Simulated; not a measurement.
# CaPb3, r2SCAN with spin-orbit coupling: a self-consistent calculation at fixed positions

Program: an electronic-structure code (development build), plane waves with its own PAW datasets. The cell matches entry 5910096 of the Crystallography Open Database, at 1.023 times its volume per atom.

## Input

Lengths are in Å, energies in eV and positions fractional. Keys for the starting density, mixing and convergence are left out.

```yaml
crystal:
  lattice:
    - [4.928441, 0.0, 0.0]
    - [0.0, 4.928441, 0.0]
    - [0.0, 0.0, 4.928441]
  atoms:
    - { symbol: Ca, position: [0.0, 0.0, 0.0] }
    - { symbol: Pb, position: [0.0, 0.5, 0.5] }
    - { symbol: Pb, position: [0.5, 0.0, 0.5] }
    - { symbol: Pb, position: [0.5, 0.5, 0.0] }
kpoints:
  mp_grid: { grid: [4, 4, 4], shift: [0.5, 0.5, 0.5] }
magnetization:
  noncollinear: true
  spin_orbit: true
scf:
  occupations: { method: fermi_dirac }
hamiltonian:
  pseudopotentials: { kind: paw_fr }
  xc: r2scan
basis:
  ecutwfc: 500
```

## Result

- Free energy: -37485.3287 eV per cell, -9371.3322 eV per atom (its zero depends on the PAW datasets)
- Energy extrapolated to zero smearing: -37485.2917 eV per cell
- Valence electrons: 52
- k-points at the start of the run: 4
- Spin: spinor wavefunctions, with every site's spin moment under 0.01 μB

Electrons near each atom are the smooth valence density's integral over a sphere (radii in Å: Ca 1.40, Pb 1.40). The spheres may overlap, only waves up to 11 Å⁻¹ are summed, and the values aren't ionic charges.

| Atom | Electrons |
|---|---|
| Ca 1 | 8.36 |
| Pb 2 | 12.06 |
| Pb 3 | 12.06 |
| Pb 4 | 12.06 |

Long-wave Fourier components of the smooth valence density, as its integral over the cell times exp(-iG·r), in electrons:

| h k l | d, Å | Re | Im |
|---|---|---|---|
| 0 0 1 | 4.928 | -3.22 | 0.00 |
| 0 1 0 | 4.928 | -3.22 | 0.00 |
| 1 0 0 | 4.928 | -3.22 | 0.00 |
| 0 1 1 | 3.485 | -2.49 | 0.00 |
| 0 1 -1 | 3.485 | -2.49 | 0.00 |
| 1 0 1 | 3.485 | -2.49 | 0.00 |
| 1 0 -1 | 3.485 | -2.49 | 0.00 |
| 1 1 0 | 3.485 | -2.49 | 0.00 |
| 1 -1 0 | 3.485 | -2.49 | 0.00 |
| 1 1 1 | 2.845 | 26.5 | 0.00 |
| 1 1 -1 | 2.845 | 26.5 | 0.00 |
| 1 -1 1 | 2.845 | 26.5 | 0.00 |
| 1 -1 -1 | 2.845 | 26.5 | 0.00 |
| 0 0 2 | 2.464 | 22.3 | 0.00 |

This state isn't known to be the ground state.
